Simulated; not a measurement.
# Na3I3O9, a composed functional: a self-consistent calculation at fixed positions

Program: an electronic-structure code (development build), plane waves with its own PAW datasets. The cell is a slab in vacuum. It was generated, and needn't be a real material.

## Input

Lengths are in Å, energies in eV and positions fractional. Keys for the starting density, mixing and convergence are left out.

```yaml
crystal:
  lattice:
    - [4.295389, 0.0, 0.0]
    - [-0.31631, 4.290056, 0.0]
    - [0.0, 0.0, 27.24642088]
  atoms:
    - { symbol: Na, position: [0.040523, 0.987848, 0.38090727] }
    - { symbol: Na, position: [0.024654, 0.028754, 0.540726] }
    - { symbol: Na, position: [0.990588, 0.95118, 0.68803242] }
    - { symbol: I, position: [0.523867, 0.53765, 0.31366088] }
    - { symbol: I, position: [0.525502, 0.472642, 0.46515692] }
    - { symbol: I, position: [0.537635, 0.503311, 0.60534277] }
    - { symbol: O, position: [0.987875, 0.973773, 0.31196758] }
    - { symbol: O, position: [0.963233, 0.957606, 0.45862044] }
    - { symbol: O, position: [0.067836, 0.971018, 0.60875683] }
    - { symbol: O, position: [0.446114, 0.977311, 0.38020684] }
    - { symbol: O, position: [0.480541, 0.970948, 0.54006112] }
    - { symbol: O, position: [0.552963, 0.023469, 0.6855668] }
    - { symbol: O, position: [0.015224, 0.539124, 0.38725794] }
    - { symbol: O, position: [0.989846, 0.450106, 0.54635605] }
    - { symbol: O, position: [0.960422, 0.43626, 0.678321] }
kpoints:
  mp_grid: { grid: [4, 4, 1], shift: [0.5, 0.0, 0.0] }
magnetization:
  spin_polarized: false
scf:
  occupations: { method: fermi_dirac, width: 0.0341 }
  lower_state_search: "off"
hamiltonian:
  pseudopotentials: { kind: paw }
  xc: { exchange: { rpbe: 0.79, slater: 0.21 }, correlation: pbe }
efield:
  axis: 3
  dipole_correction: true
  amplitude: -0.204
basis:
  ecutwfc: 420
```

## Result

- Free energy: -31913.3625 eV per cell, -2127.5575 eV per atom (its zero depends on the PAW datasets)
- Energy extrapolated to zero smearing: -31913.3064 eV per cell
- Valence electrons: 132
- k-points at the start of the run: 8
- Spin: not polarised

Electrons near each atom are the smooth valence density's integral over a sphere (radii in Å: Na 1.40, I 1.40, O 0.95). The spheres may overlap, only waves up to 11 Å⁻¹ are summed, and the values aren't ionic charges.

| Atom | Electrons |
|---|---|
| Na 1 | 9.94 |
| Na 2 | 9.62 |
| Na 3 | 8.90 |
| I 4 | 14.61 |
| I 5 | 14.58 |
| I 6 | 14.46 |
| O 7 | 5.28 |
| O 8 | 5.27 |
| O 9 | 5.32 |
| O 10 | 5.32 |
| O 11 | 5.31 |
| O 12 | 5.27 |
| O 13 | 5.28 |
| O 14 | 5.35 |
| O 15 | 5.26 |

Long-wave Fourier components of the smooth valence density, as its integral over the cell times exp(-iG·r), in electrons:

| h k l | d, Å | Re | Im |
|---|---|---|---|
| 0 0 1 | 27.246 | -93.0 | -1.52 |
| 0 0 2 | 13.623 | 15.3 | -0.86 |
| 0 0 3 | 9.082 | 29.5 | 5.38 |
| 0 0 4 | 6.812 | -17.4 | -7.43 |
| 0 0 5 | 5.449 | -11.8 | 5.77 |
| 0 0 6 | 4.541 | 13.5 | -2.67 |
| 0 1 0 | 4.290 | 1.03 | 4.27 |
| 1 0 0 | 4.284 | 0.75 | 4.14 |
| 0 1 1 | 4.238 | 5.64 | 5.50 |
| 0 1 -1 | 4.238 | -5.08 | -8.12 |
| 1 0 1 | 4.232 | -3.28 | 5.89 |
| 1 0 -1 | 4.232 | 3.03 | -9.08 |
| 0 1 2 | 4.092 | -8.04 | -5.85 |
| 0 1 -2 | 4.092 | 2.76 | -2.72 |

This state isn't known to be the ground state.
